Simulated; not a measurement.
# F6Rb2Th, PBE: a self-consistent calculation at fixed positions

Program: an electronic-structure code (development build), plane waves with its own PAW datasets. The cell matches entry 2310863 of the Crystallography Open Database, at 1.000 times its volume per atom.

## Input

Lengths are in Å, energies in eV and positions fractional. Keys for the starting density, mixing and convergence are left out.

```yaml
crystal:
  lattice:
    - [3.425192, 5.932603, 0.0]
    - [-3.425192, 5.932603, 0.0]
    - [0.0, 0.0, 3.830215]
  atoms:
    - { symbol: F, position: [0.22, 0.78, 0.5] }
    - { symbol: F, position: [0.78, 0.0, 0.5] }
    - { symbol: F, position: [0.0, 0.22, 0.5] }
    - { symbol: Rb, position: [0.3333, 0.3334, 0.5] }
    - { symbol: Rb, position: [0.6667, 0.6666, 0.5] }
    - { symbol: F, position: [0.64, 0.36, 0.0] }
    - { symbol: F, position: [0.36, 0.0, 0.0] }
    - { symbol: F, position: [0.0, 0.64, 0.0] }
    - { symbol: Th, position: [0.0, 0.0, 0.0] }
kpoints:
  mp_grid: { grid: [3, 3, 5], shift: [0.0, 0.0, 0.5] }
magnetization:
  spin_polarized: false
scf:
  occupations: { method: fermi_dirac }
  lower_state_search: "off"
hamiltonian:
  pseudopotentials: { kind: paw }
  xc: pbe
basis:
  ecutwfc: 420
```

## Result

- Free energy: -24633.7608 eV per cell, -2737.0845 eV per atom (its zero depends on the PAW datasets)
- Energy extrapolated to zero smearing: -24633.7608 eV per cell
- Valence electrons: 72
- k-points at the start of the run: 12
- Spin: not polarised

Electrons near each atom are the smooth valence density's integral over a sphere (radii in Å: F 0.96, Rb 1.40, Th 1.40). The spheres may overlap, only waves up to 11 Å⁻¹ are summed, and the values aren't ionic charges.

| Atom | Electrons |
|---|---|
| F 1 | 6.73 |
| F 2 | 6.73 |
| F 3 | 6.73 |
| Rb 4 | 7.49 |
| Rb 5 | 7.49 |
| F 6 | 6.68 |
| F 7 | 6.68 |
| F 8 | 6.68 |
| Th 9 | 8.38 |

Long-wave Fourier components of the smooth valence density, as its integral over the cell times exp(-iG·r), in electrons:

| h k l | d, Å | Re | Im |
|---|---|---|---|
| 0 1 0 | 5.933 | 8.59 | 0.00 |
| 1 0 0 | 5.933 | 8.60 | 0.00 |
| 1 1 0 | 5.933 | 8.60 | 0.00 |
| 0 0 1 | 3.830 | -5.24 | 0.00 |
| 1 -1 0 | 3.425 | 2.73 | -5.65 |
| 1 2 0 | 3.425 | 2.73 | -5.65 |
| 2 1 0 | 3.425 | 2.73 | 5.65 |
| 0 1 1 | 3.218 | -0.52 | 0.00 |
| 0 1 -1 | 3.218 | -0.52 | 0.00 |
| 1 0 1 | 3.218 | -0.53 | 0.00 |
| 1 0 -1 | 3.218 | -0.53 | 0.00 |
| 1 1 1 | 3.218 | -0.53 | 0.00 |
| 1 1 -1 | 3.218 | -0.53 | 0.00 |
| 0 2 0 | 2.966 | -1.62 | 0.00 |

This state isn't known to be the ground state.
